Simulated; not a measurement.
# Tl2Cl4Cs2Pd, a composed functional: a self-consistent calculation at fixed positions

Program: an electronic-structure code (development build), plane waves with its own PAW datasets. The cell is a known structure type with other elements put in, at an estimated volume. It was generated, and needn't be a real material.

## Input

Lengths are in Å, energies in eV and positions fractional. Keys for the starting density, mixing and convergence are left out.

```yaml
crystal:
  lattice:
    - [-3.981794, 3.981794, 4.394563]
    - [3.981794, -3.981794, 4.394563]
    - [3.981794, 3.981794, -4.394563]
  atoms:
    - { symbol: Tl, position: [0.34743, 0.34743, 0.0] }
    - { symbol: Tl, position: [0.65257, 0.65257, 0.0] }
    - { symbol: Cl, position: [0.1997, 0.1997, 0.3994] }
    - { symbol: Cl, position: [0.1997, 0.8003, 0.0] }
    - { symbol: Cl, position: [0.8003, 0.8003, 0.6006] }
    - { symbol: Cl, position: [0.8003, 0.1997, 0.0] }
    - { symbol: Cs, position: [0.75, 0.25, 0.5] }
    - { symbol: Cs, position: [0.25, 0.75, 0.5] }
    - { symbol: Pd, position: [0.0, 0.0, 0.0] }
kpoints:
  mp_grid: { grid: [3, 3, 3], shift: [0.0, 0.0, 0.0] }
magnetization:
  spin_polarized: false
scf:
  occupations: { method: fermi_dirac, width: 0.07 }
  lower_state_search: "off"
hamiltonian:
  pseudopotentials: { kind: paw }
  xc: { exchange: r2scan, correlation: pbe }
basis:
  ecutwfc: 500
```

## Result

- Free energy: -45613.6799 eV per cell, -5068.1867 eV per atom (its zero depends on the PAW datasets)
- Energy extrapolated to zero smearing: -45613.6616 eV per cell
- Valence electrons: 90
- k-points at the start of the run: 6
- Spin: not polarised

Electrons near each atom are the smooth valence density's integral over a sphere (radii in Å: Tl 1.40, Cl 1.28, Cs 1.40, Pd 1.40). The spheres may overlap, only waves up to 11 Å⁻¹ are summed, and the values aren't ionic charges.

| Atom | Electrons |
|---|---|
| Tl 1 | 11.24 |
| Tl 2 | 11.24 |
| Cl 3 | 6.33 |
| Cl 4 | 6.33 |
| Cl 5 | 6.33 |
| Cl 6 | 6.33 |
| Cs 7 | 6.69 |
| Cs 8 | 6.69 |
| Pd 9 | 17.72 |

Long-wave Fourier components of the smooth valence density, as its integral over the cell times exp(-iG·r), in electrons:

| h k l | d, Å | Re | Im |
|---|---|---|---|
| 0 1 0 | 5.901 | 11.0 | 0.00 |
| 0 1 -1 | 5.901 | 11.0 | 0.00 |
| 1 0 0 | 5.901 | 11.0 | 0.00 |
| 1 0 -1 | 5.901 | 11.0 | 0.00 |
| 0 0 1 | 5.631 | 26.5 | 0.00 |
| 1 -1 0 | 5.631 | 26.5 | 0.00 |
| 1 1 -1 | 4.395 | 18.6 | 0.00 |
| 1 -1 1 | 3.982 | 25.1 | 0.00 |
| 1 -1 -1 | 3.982 | 25.1 | 0.00 |
| 0 2 -1 | 3.464 | 16.8 | 0.00 |
| 1 1 0 | 3.464 | 16.8 | 0.00 |
| 1 1 -2 | 3.464 | 16.8 | 0.00 |
| 2 0 -1 | 3.464 | 16.8 | 0.00 |
| 0 1 1 | 3.301 | -0.31 | 0.00 |

This state isn't known to be the ground state.
